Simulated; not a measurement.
# O6W2, PBE with spin-orbit coupling: a self-consistent calculation at fixed positions

Program: an electronic-structure code (development build), plane waves with its own PAW datasets. The cell is strained, with displaced atoms. It was generated, and needn't be a real material.

## Input

Lengths are in Å, energies in eV and positions fractional. Keys for the starting density, mixing and convergence are left out.

```yaml
crystal:
  lattice:
    - [5.73911083, -0.01703893, 0.01287436]
    - [-0.01703893, 5.6546429, 0.01240286]
    - [0.00867479, 0.00835709, 3.81015441]
  atoms:
    - { symbol: O, position: [0.24633935, 0.24186121, 0.48251691] }
    - { symbol: O, position: [0.75238197, 0.75615777, 0.51187875] }
    - { symbol: W, position: [0.25871205, 0.24818444, 0.94109232], spin: 1, spin_axis: [0.00228, 0.00219, 1.0] }
    - { symbol: W, position: [0.74639369, 0.75421064, 0.07929256], spin: 1, spin_axis: [0.00228, 0.00219, 1.0] }
    - { symbol: O, position: [0.00038587, 0.9980871, 0.99824534] }
    - { symbol: O, position: [0.49097472, 0.98931432, 0.99464239] }
    - { symbol: O, position: [0.49256634, 0.49204801, 0.99466142] }
    - { symbol: O, position: [0.00605017, 0.49487094, 0.99864399] }
kpoints:
  mp_grid: { grid: [3, 3, 5], shift: [0.0, 0.0, 0.0] }
magnetization:
  noncollinear: true
  spin_orbit: true
scf:
  occupations: { method: gaussian, width: 0.041 }
hamiltonian:
  pseudopotentials: { kind: paw_fr }
  xc: pbe
basis:
  ecutwfc: 420
```

## Result

- Free energy: -24224.0265 eV per cell, -3028.0033 eV per atom (its zero depends on the PAW datasets)
- Energy extrapolated to zero smearing: -24224.0265 eV per cell
- Valence electrons: 64
- k-points at the start of the run: 45
- Spin: spinor wavefunctions, with every site's spin moment under 0.01 μB

Electrons near each atom are the smooth valence density's integral over a sphere (radii in Å: O 0.95, W 1.40). The spheres may overlap, only waves up to 11 Å⁻¹ are summed, and the values aren't ionic charges.

| Atom | Electrons |
|---|---|
| O 1 | 5.83 |
| O 2 | 5.92 |
| W 3 | 13.12 |
| W 4 | 13.19 |
| O 5 | 5.64 |
| O 6 | 5.67 |
| O 7 | 5.67 |
| O 8 | 5.61 |

Long-wave Fourier components of the smooth valence density, as its integral over the cell times exp(-iG·r), in electrons:

| h k l | d, Å | Re | Im |
|---|---|---|---|
| 1 0 0 | 5.739 | -0.58 | -0.85 |
| 0 1 0 | 5.654 | 0.90 | -0.06 |
| 1 -1 0 | 4.040 | 28.4 | 0.16 |
| 1 1 0 | 4.016 | -28.2 | 0.31 |
| 0 0 1 | 3.810 | 26.0 | -0.76 |
| 1 0 1 | 3.181 | 4.85 | -1.33 |
| 1 0 -1 | 3.168 | -6.22 | -0.73 |
| 0 1 1 | 3.166 | 5.35 | -0.48 |
| 0 1 -1 | 3.153 | -5.65 | -0.33 |
| 2 0 0 | 2.869 | -4.74 | 0.94 |
| 0 2 0 | 2.827 | -4.66 | 1.53 |
| 1 1 1 | 2.773 | -3.36 | 1.30 |
| 1 -1 1 | 2.772 | 3.52 | -0.73 |
| 1 -1 -1 | 2.772 | 2.94 | 1.09 |

This state isn't known to be the ground state.
